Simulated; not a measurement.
# Cl6Cs2Ag2, RPBE: a self-consistent calculation at fixed positions

Program: an electronic-structure code (development build), plane waves with its own PAW datasets. The cell is strained, with displaced atoms. It was generated, and needn't be a real material.

## Input

Lengths are in Å, energies in eV and positions fractional. Keys for the starting density, mixing and convergence are left out.

```yaml
crystal:
  lattice:
    - [-0.006807, 7.352813, -0.022954]
    - [7.42766, -0.006807, 0.017899]
    - [3.697014, 3.690204, -5.556763]
  atoms:
    - { symbol: Cl, position: [0.198448, 0.204432, 0.039437] }
    - { symbol: Cl, position: [0.226485, 0.775911, 0.012801] }
    - { symbol: Cl, position: [0.798177, 0.807457, 0.964518] }
    - { symbol: Cl, position: [0.77087, 0.215475, 0.042696] }
    - { symbol: Cs, position: [0.747839, 0.246478, 0.525393] }
    - { symbol: Cs, position: [0.197195, 0.69102, 0.54062] }
    - { symbol: Ag, position: [0.457921, 0.470111, 0.067089] }
    - { symbol: Ag, position: [0.985384, 0.024095, 0.000467] }
    - { symbol: Cl, position: [0.29786, 0.311129, 0.432198] }
    - { symbol: Cl, position: [0.74033, 0.714188, 0.563804] }
kpoints:
  mp_grid: { grid: [3, 3, 3], shift: [0.0, 0.0, 0.0] }
magnetization:
  spin_polarized: false
scf:
  occupations: { method: fermi_dirac }
  lower_state_search: "off"
hamiltonian:
  pseudopotentials: { kind: paw }
  xc: rpbe
basis:
  ecutwfc: 420
```

## Result

- Free energy: -33066.5102 eV per cell, -3306.6510 eV per atom (its zero depends on the PAW datasets)
- Energy extrapolated to zero smearing: -33066.4944 eV per cell
- Valence electrons: 98
- k-points at the start of the run: 14
- Spin: not polarised

Electrons near each atom are the smooth valence density's integral over a sphere (radii in Å: Cl 1.28, Cs 1.40, Ag 1.40). The spheres may overlap, only waves up to 11 Å⁻¹ are summed, and the values aren't ionic charges.

| Atom | Electrons |
|---|---|
| Cl 1 | 6.25 |
| Cl 2 | 6.17 |
| Cl 3 | 6.24 |
| Cl 4 | 6.35 |
| Cs 5 | 6.70 |
| Cs 6 | 6.71 |
| Ag 7 | 18.18 |
| Ag 8 | 18.32 |
| Cl 9 | 6.50 |
| Cl 10 | 6.19 |

Long-wave Fourier components of the smooth valence density, as its integral over the cell times exp(-iG·r), in electrons:

| h k l | d, Å | Re | Im |
|---|---|---|---|
| 0 1 0 | 6.188 | 0.27 | -5.80 |
| 0 1 1 | 6.161 | 2.77 | 1.15 |
| 1 0 1 | 6.149 | -0.50 | 3.95 |
| 1 0 0 | 6.114 | 5.75 | -2.16 |
| 0 0 1 | 5.554 | 31.2 | -6.49 |
| 1 -1 0 | 5.230 | 31.8 | 5.72 |
| 1 1 1 | 5.221 | 33.0 | -5.62 |
| 1 -1 1 | 3.823 | 28.8 | -1.33 |
| 1 1 2 | 3.806 | 27.1 | -7.66 |
| 1 1 0 | 3.802 | 28.8 | 10.6 |
| 1 -1 -1 | 3.793 | 26.4 | 11.7 |
| 0 2 1 | 3.714 | 27.8 | -2.94 |
| 2 0 1 | 3.676 | 28.3 | 4.39 |
| 0 1 -1 | 3.320 | 15.4 | -9.29 |

This state isn't known to be the ground state.
